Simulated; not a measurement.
# Au4I3, r2SCAN: a self-consistent calculation at fixed positions

Program: an electronic-structure code (development build), plane waves with its own PAW datasets. The cell is a crystal's, with a point defect. It was generated, and needn't be a real material.

## Input

Lengths are in Å, energies in eV and positions fractional. Keys for the starting density, mixing and convergence are left out.

```yaml
crystal:
  lattice:
    - [4.310135, -0.005353, 0.007568]
    - [-0.005353, 4.34133, -0.022018]
    - [0.023887, -0.069496, 13.650111]
  atoms:
    - { symbol: Au, position: [0.992357, 0.982036, 0.998319] }
    - { symbol: Au, position: [0.503075, 0.009016, 0.4947] }
    - { symbol: Au, position: [0.50539, 0.470885, 0.000352] }
    - { symbol: Au, position: [0.000527, 0.516561, 0.499361] }
    - { symbol: I, position: [0.257482, 0.259983, 0.651882] }
    - { symbol: I, position: [0.754217, 0.773787, 0.356534] }
    - { symbol: I, position: [0.762492, 0.737716, 0.844833] }
kpoints:
  mp_grid: { grid: [4, 4, 2], shift: [0.5, 0.5, 0.0] }
magnetization:
  spin_polarized: false
scf:
  occupations: { method: fermi_dirac }
  lower_state_search: "off"
hamiltonian:
  pseudopotentials: { kind: paw }
  xc: r2scan
basis:
  ecutwfc: 500
```

## Result

- Free energy: -75235.8628 eV per cell, -10747.9804 eV per atom (its zero depends on the PAW datasets)
- Energy extrapolated to zero smearing: -75235.8129 eV per cell
- Valence electrons: 127
- k-points at the start of the run: 16
- Spin: not polarised

Electrons near each atom are the smooth valence density's integral over a sphere (radii in Å: Au 1.40, I 1.40). The spheres may overlap, only waves up to 11 Å⁻¹ are summed, and the values aren't ionic charges.

| Atom | Electrons |
|---|---|
| Au 1 | 17.72 |
| Au 2 | 18.00 |
| Au 3 | 17.67 |
| Au 4 | 17.91 |
| I 5 | 15.14 |
| I 6 | 15.29 |
| I 7 | 15.12 |

Long-wave Fourier components of the smooth valence density, as its integral over the cell times exp(-iG·r), in electrons:

| h k l | d, Å | Re | Im |
|---|---|---|---|
| 0 0 1 | 13.649 | -10.5 | 13.6 |
| 0 0 2 | 6.825 | 54.5 | 16.1 |
| 0 0 3 | 4.550 | 11.8 | -0.40 |
| 0 1 0 | 4.341 | 0.31 | 12.4 |
| 1 0 0 | 4.310 | 0.72 | 14.2 |
| 0 1 -1 | 4.149 | -10.7 | 8.01 |
| 0 1 1 | 4.125 | 8.37 | 1.72 |
| 1 0 1 | 4.114 | 10.3 | 8.13 |
| 1 0 -1 | 4.106 | -9.03 | 6.73 |
| 0 1 -2 | 3.680 | 33.5 | -6.09 |
| 1 0 2 | 3.650 | -33.4 | -0.52 |
| 0 1 2 | 3.646 | -32.7 | -0.66 |
| 1 0 -2 | 3.639 | 32.9 | -2.97 |
| 0 0 4 | 3.412 | 24.8 | -3.26 |

This state isn't known to be the ground state.
